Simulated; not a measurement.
# NiSi3P4, PBE: a self-consistent calculation at fixed positions

Program: an electronic-structure code (development build), plane waves with its own PAW datasets. The cell is disordered. It was generated, and needn't be a real material.

## Input

Lengths are in Å, energies in eV and positions fractional. Keys for the starting density, mixing and convergence are left out.

```yaml
crystal:
  lattice:
    - [5.072905, 0.265351, 0.42154]
    - [-0.36131, 5.763352, 0.189651]
    - [-0.354575, 0.418858, 5.218244]
  atoms:
    - { symbol: Ni, position: [0.740912, 0.850829, 0.335433] }
    - { symbol: Si, position: [0.060237, 0.076463, 0.666764] }
    - { symbol: P, position: [0.661219, 0.41849, 0.623609] }
    - { symbol: P, position: [0.614948, 0.342271, 0.135063] }
    - { symbol: P, position: [0.968019, 0.648822, 0.916915] }
    - { symbol: P, position: [0.485416, 0.846927, 0.869852] }
    - { symbol: Si, position: [0.113723, 0.194372, 0.150615] }
    - { symbol: Si, position: [0.257914, 0.610003, 0.343522] }
kpoints:
  mp_grid: { grid: [4, 3, 4], shift: [0.0, 0.5, 0.0] }
magnetization:
  spin_polarized: false
scf:
  occupations: { method: fermi_dirac }
  lower_state_search: "off"
hamiltonian:
  pseudopotentials: { kind: paw }
  xc: pbe
basis:
  ecutwfc: 420
```

## Result

- Free energy: -10764.1793 eV per cell, -1345.5224 eV per atom (its zero depends on the PAW datasets)
- Energy extrapolated to zero smearing: -10764.0848 eV per cell
- Valence electrons: 50
- k-points at the start of the run: 26
- Spin: not polarised

Electrons near each atom are the smooth valence density's integral over a sphere (radii in Å: Ni 1.38, Si 1.40, P 1.39). The spheres may overlap, only waves up to 11 Å⁻¹ are summed, and the values aren't ionic charges.

| Atom | Electrons |
|---|---|
| Ni 1 | 17.13 |
| Si 2 | 2.90 |
| P 3 | 4.13 |
| P 4 | 4.25 |
| P 5 | 4.20 |
| P 6 | 4.04 |
| Si 7 | 2.95 |
| Si 8 | 2.88 |

Long-wave Fourier components of the smooth valence density, as its integral over the cell times exp(-iG·r), in electrons:

| h k l | d, Å | Re | Im |
|---|---|---|---|
| 0 1 0 | 5.738 | 5.66 | 12.3 |
| 0 0 1 | 5.210 | -4.23 | -11.8 |
| 1 0 0 | 5.096 | -1.31 | 16.6 |
| 0 1 1 | 4.103 | 3.41 | -10.5 |
| 1 -1 0 | 3.829 | 10.7 | 6.42 |
| 1 1 0 | 3.792 | -9.31 | 5.48 |
| 1 0 1 | 3.680 | 11.3 | -6.14 |
| 0 1 -1 | 3.651 | -11.2 | 1.30 |
| 1 0 -1 | 3.607 | -10.1 | -8.05 |
| 1 1 1 | 3.210 | 11.8 | 5.24 |
| 1 -1 -1 | 3.182 | -15.4 | 4.37 |
| 1 -1 1 | 2.997 | 1.54 | -14.2 |
| 1 1 -1 | 2.940 | -4.73 | -12.0 |
| 0 2 0 | 2.869 | -4.76 | 13.2 |

This state isn't known to be the ground state.
